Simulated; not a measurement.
# LuBi2O4Br, a composed functional: a self-consistent calculation at fixed positions

Program: an electronic-structure code (development build), plane waves with its own PAW datasets. The cell is strained, with displaced atoms. It was generated, and needn't be a real material.

## Input

Lengths are in Å, energies in eV and positions fractional. Keys for the starting density, mixing and convergence are left out.

```yaml
crystal:
  lattice:
    - [3.930258, 0.061481, 0.081881]
    - [0.061481, 3.92413, 0.047415]
    - [0.194427, 0.112587, 9.545065]
  atoms:
    - { symbol: Lu, position: [0.950245, 0.023328, 0.011585] }
    - { symbol: Bi, position: [0.479106, 0.481635, 0.730819] }
    - { symbol: Bi, position: [0.477121, 0.522866, 0.241139] }
    - { symbol: O, position: [0.516851, 0.026707, 0.862809] }
    - { symbol: O, position: [0.992344, 0.501761, 0.848756] }
    - { symbol: O, position: [0.499166, 0.998214, 0.150414] }
    - { symbol: O, position: [0.988543, 0.513586, 0.144967] }
    - { symbol: Br, position: [0.987428, 0.961065, 0.502472] }
kpoints:
  mp_grid: { grid: [5, 5, 2], shift: [0.0, 0.0, 0.5] }
magnetization:
  spin_polarized: false
scf:
  occupations: { method: fermi_dirac, width: 0.0463 }
  lower_state_search: "off"
hamiltonian:
  pseudopotentials: { kind: paw }
  xc:
    exchange: { pbe: { weight: 1.0, kappa: 0.977, mu: 0.2321 } }
    correlation: lyp
basis:
  ecutwfc: 420
```

## Result

- Free energy: -44636.1483 eV per cell, -5579.5185 eV per atom (its zero depends on the PAW datasets)
- Energy extrapolated to zero smearing: -44636.1483 eV per cell
- Valence electrons: 86
- k-points at the start of the run: 25
- Spin: not polarised

Electrons near each atom are the smooth valence density's integral over a sphere (radii in Å: Lu 1.40, Bi 1.40, O 0.95, Br 1.40). The spheres may overlap, only waves up to 11 Å⁻¹ are summed, and the values aren't ionic charges.

| Atom | Electrons |
|---|---|
| Lu 1 | 22.90 |
| Bi 2 | 12.67 |
| Bi 3 | 12.90 |
| O 4 | 5.68 |
| O 5 | 5.67 |
| O 6 | 5.81 |
| O 7 | 5.77 |
| Br 8 | 6.07 |

Long-wave Fourier components of the smooth valence density, as its integral over the cell times exp(-iG·r), in electrons:

| h k l | d, Å | Re | Im |
|---|---|---|---|
| 0 0 1 | 9.537 | 30.6 | -1.80 |
| 0 0 2 | 4.769 | -1.71 | -6.84 |
| 1 0 0 | 3.926 | 3.43 | 4.81 |
| 0 1 0 | 3.922 | 3.96 | -1.86 |
| 1 0 1 | 3.684 | 14.6 | 5.50 |
| 0 1 1 | 3.657 | 18.9 | -5.48 |
| 0 1 -1 | 3.598 | 12.7 | -1.99 |
| 1 0 -1 | 3.580 | 14.6 | 7.00 |
| 0 0 3 | 3.179 | -1.61 | -2.66 |
| 1 0 2 | 3.093 | 34.8 | 7.51 |
| 0 1 2 | 3.064 | 36.8 | -1.66 |
| 0 1 -2 | 2.995 | 34.7 | -2.40 |
| 1 0 -2 | 2.972 | 33.6 | 7.28 |
| 1 1 0 | 2.818 | 15.8 | 6.37 |

This state isn't known to be the ground state.
